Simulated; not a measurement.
# LuZr4O5, B3LYP: a self-consistent calculation at fixed positions

Program: an electronic-structure code (development build), plane waves with its own PAW datasets. The cell is a known structure type with other elements put in, at an estimated volume. It was generated, and needn't be a real material.

## Input

Lengths are in Å, energies in eV and positions fractional. Keys for the starting density, mixing and convergence are left out.

```yaml
crystal:
  lattice:
    - [0.0, 0.0, 4.403433]
    - [3.594246, -3.594246, 2.201716]
    - [3.594246, 3.594246, -2.201716]
  atoms:
    - { symbol: Lu, position: [0.0, 0.0, 0.0] }
    - { symbol: Zr, position: [0.40318, 0.79487, 0.60123] }
    - { symbol: Zr, position: [0.19805, 0.39877, 0.79487] }
    - { symbol: Zr, position: [0.59682, 0.20513, 0.39877] }
    - { symbol: Zr, position: [0.80195, 0.60123, 0.20513] }
    - { symbol: O, position: [0.5, 0.0, 0.0] }
    - { symbol: O, position: [0.08289, 0.17642, 0.3422] }
    - { symbol: O, position: [0.25931, 0.6578, 0.17642] }
    - { symbol: O, position: [0.91711, 0.82358, 0.6578] }
    - { symbol: O, position: [0.74069, 0.3422, 0.82358] }
kpoints:
  mp_grid: { grid: [3, 2, 2], shift: [0, 0, 0] }
magnetization:
  spin_polarized: false
scf:
  occupations: { method: fermi_dirac, width: 0.0127 }
hamiltonian:
  pseudopotentials: { kind: paw }
  xc: b3lyp
basis:
  ecutwfc: 420
```

## Result

The hybrid ran on the mesh above. Its free energy and density were then corrected to a 5×4×4 mesh, by adding the change that a BLYP run showed between the two meshes.

- Free energy: -34380.6865 eV per cell, -3438.0687 eV per atom (its zero depends on the PAW datasets)
- Valence electrons: 103
- k-points at the start of the run: 8
- Spin: not polarised

Electrons near each atom are the smooth valence density's integral over a sphere (radii in Å: Lu 1.40, Zr 1.40, O 0.95). The spheres may overlap, only waves up to 11 Å⁻¹ are summed, and the values aren't ionic charges.

| Atom | Electrons |
|---|---|
| Lu 1 | 24.34 |
| Zr 2 | 10.41 |
| Zr 3 | 10.41 |
| Zr 4 | 10.41 |
| Zr 5 | 10.41 |
| O 6 | 5.87 |
| O 7 | 5.91 |
| O 8 | 5.91 |
| O 9 | 5.91 |
| O 10 | 5.91 |

Long-wave Fourier components of the smooth valence density, as its integral over the cell times exp(-iG·r), in electrons:

| h k l | d, Å | Re | Im |
|---|---|---|---|
| 0 0 1 | 5.083 | 16.1 | 0.00 |
| 0 1 0 | 5.083 | 16.1 | 0.00 |
| 1 0 -1 | 3.755 | 15.0 | 0.00 |
| 1 0 0 | 3.755 | 15.0 | 0.00 |
| 1 1 -1 | 3.755 | 15.0 | 0.00 |
| 1 1 0 | 3.755 | 15.0 | 0.00 |
| 0 1 -1 | 3.594 | 12.8 | 0.00 |
| 0 1 1 | 3.594 | 12.8 | 0.00 |
| 1 0 -2 | 2.596 | 7.25 | 0.00 |
| 1 0 1 | 2.596 | 17.0 | 0.00 |
| 1 1 1 | 2.596 | 7.27 | 0.00 |
| 1 1 -2 | 2.596 | 17.0 | 0.00 |
| 1 2 0 | 2.596 | 17.0 | 0.00 |
| 1 2 -1 | 2.596 | 7.26 | 0.00 |

This state isn't known to be the ground state.
